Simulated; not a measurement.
# Ge2Pr2, r2SCAN: a self-consistent calculation at fixed positions

Program: an electronic-structure code (development build), plane waves with its own PAW datasets. The cell is a known structure type with other elements put in, at an estimated volume. It was generated, and needn't be a real material.

## Input

Lengths are in Å, energies in eV and positions fractional. Keys for the starting density, mixing and convergence are left out.

```yaml
crystal:
  lattice:
    - [3.55699766, 0.0, 3.55699766]
    - [0.0, 3.55699766, 0.0]
    - [3.55699766, 0.0, -3.55699766]
  atoms:
    - { symbol: Ge, position: [0.0, 0.5, 0.5] }
    - { symbol: Ge, position: [0.5, 0.5, 0.0] }
    - { symbol: Pr, position: [0.0, 0.0, 0.0], spin: 2.0 }
    - { symbol: Pr, position: [0.5, 0.0, 0.5], spin: 2.0 }
kpoints:
  mp_grid: { grid: [4, 5, 4], shift: [0.5, 0.5, 0.5] }
magnetization:
  spin_polarized: true
scf:
  occupations: { method: fermi_dirac }
hamiltonian:
  pseudopotentials: { kind: paw }
  xc: r2scan
basis:
  ecutwfc: 500
```

## Result

- Free energy: -22506.1174 eV per cell, -5626.5294 eV per atom (its zero depends on the PAW datasets)
- Energy extrapolated to zero smearing: -22506.0538 eV per cell
- Valence electrons: 54
- k-points at the start of the run: 40 (the crystal's symmetry wasn't imposed)
- Spin: collinear
- Total spin moment of the cell: about 5.0 μB

Electrons near each atom are the smooth valence density's integral over a sphere (radii in Å: Ge 1.40, Pr 1.40). The spheres may overlap, only waves up to 11 Å⁻¹ are summed, and the values aren't ionic charges. The spin moments are the program's own, from other spheres that don't overlap.

| Atom | Electrons | Spin moment, μB |
|---|---|---|
| Ge 1 | 13.06 | 0.09 |
| Ge 2 | 13.06 | 0.09 |
| Pr 3 | 10.64 | 2.25 |
| Pr 4 | 10.64 | 2.25 |

Long-wave Fourier components of the smooth valence density, as the integral over the cell of the density times exp(-iG·r), in electrons:

| h k l | d, Å | Re | Im |
|---|---|---|---|
| 0 1 0 | 3.557 | -7.42 | 0.00 |
| 1 0 1 | 3.557 | -7.41 | 0.00 |
| 1 0 -1 | 3.557 | -7.38 | 0.00 |
| 0 0 2 | 2.515 | 25.8 | 0.00 |
| 1 1 1 | 2.515 | 25.7 | 0.00 |
| 1 1 -1 | 2.515 | 25.8 | 0.00 |
| 1 -1 1 | 2.515 | 25.7 | 0.00 |
| 1 -1 -1 | 2.515 | 25.8 | 0.00 |
| 2 0 0 | 2.515 | 25.8 | 0.00 |
| 0 1 2 | 2.054 | -9.25 | 0.00 |
| 0 1 -2 | 2.054 | -9.25 | 0.00 |
| 2 1 0 | 2.054 | -9.25 | 0.00 |
| 2 -1 0 | 2.054 | -9.25 | 0.00 |
| 0 2 0 | 1.778 | 16.4 | 0.00 |

This state isn't known to be the ground state. An open f shell has many self-consistent states, and a run often ends in a higher one.
